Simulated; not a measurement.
# Ba2Br2F2, r2SCAN: a self-consistent calculation at fixed positions

Program: an electronic-structure code (development build), plane waves with its own PAW datasets. The cell matches entry 9011174 of the Crystallography Open Database, at 0.996 times its volume per atom.

## Input

Lengths are in Å, energies in eV and positions fractional. Keys for the starting density, mixing and convergence are left out.

```yaml
crystal:
  lattice:
    - [4.50129754, 0.0, 0.0]
    - [0.0, 4.50129754, 0.0]
    - [0.0, 0.0, 7.42993678]
  atoms:
    - { symbol: Ba, position: [0.25, 0.25, 0.1911] }
    - { symbol: Ba, position: [0.75, 0.75, 0.8089] }
    - { symbol: Br, position: [0.25, 0.25, 0.6497] }
    - { symbol: Br, position: [0.75, 0.75, 0.3503] }
    - { symbol: F, position: [0.75, 0.25, 0.0] }
    - { symbol: F, position: [0.25, 0.75, 0.0] }
kpoints:
  mp_grid: { grid: [4, 4, 3], shift: [0.5, 0.5, 0.5] }
magnetization:
  spin_polarized: false
scf:
  occupations: { method: fermi_dirac, width: 0.0495 }
  lower_state_search: "off"
hamiltonian:
  pseudopotentials: { kind: paw }
  xc: r2scan
basis:
  ecutwfc: 500
```

## Result

- Free energy: -19148.9904 eV per cell, -3191.4984 eV per atom (its zero depends on the PAW datasets)
- Energy extrapolated to zero smearing: -19148.9904 eV per cell
- Valence electrons: 48
- k-points at the start of the run: 6
- Spin: not polarised

Electrons near each atom are the smooth valence density's integral over a sphere (radii in Å: Ba 1.40, Br 1.40, F 0.96). The spheres may overlap, only waves up to 11 Å⁻¹ are summed, and the values aren't ionic charges.

| Atom | Electrons |
|---|---|
| Ba 1 | 7.33 |
| Ba 2 | 7.33 |
| Br 3 | 6.15 |
| Br 4 | 6.15 |
| F 5 | 6.74 |
| F 6 | 6.74 |

Long-wave Fourier components of the smooth valence density, as its integral over the cell times exp(-iG·r), in electrons:

| h k l | d, Å | Re | Im |
|---|---|---|---|
| 0 0 1 | 7.430 | 12.2 | 0.00 |
| 0 1 1 | 3.850 | -2.45 | 0.00 |
| 0 1 -1 | 3.850 | 2.45 | 0.00 |
| 1 0 1 | 3.850 | -2.45 | 0.00 |
| 1 0 -1 | 3.850 | 2.45 | 0.00 |
| 0 0 2 | 3.715 | 2.72 | 0.00 |
| 1 1 0 | 3.183 | -2.61 | 0.00 |
| 1 -1 0 | 3.183 | 2.61 | 0.00 |
| 1 1 1 | 2.926 | 11.9 | 0.00 |
| 1 1 -1 | 2.926 | 11.9 | 0.00 |
| 1 -1 1 | 2.926 | -11.9 | 0.00 |
| 1 -1 -1 | 2.926 | -11.9 | 0.00 |
| 0 1 2 | 2.865 | -9.29 | 0.00 |
| 0 1 -2 | 2.865 | 9.29 | 0.00 |

This state isn't known to be the ground state.
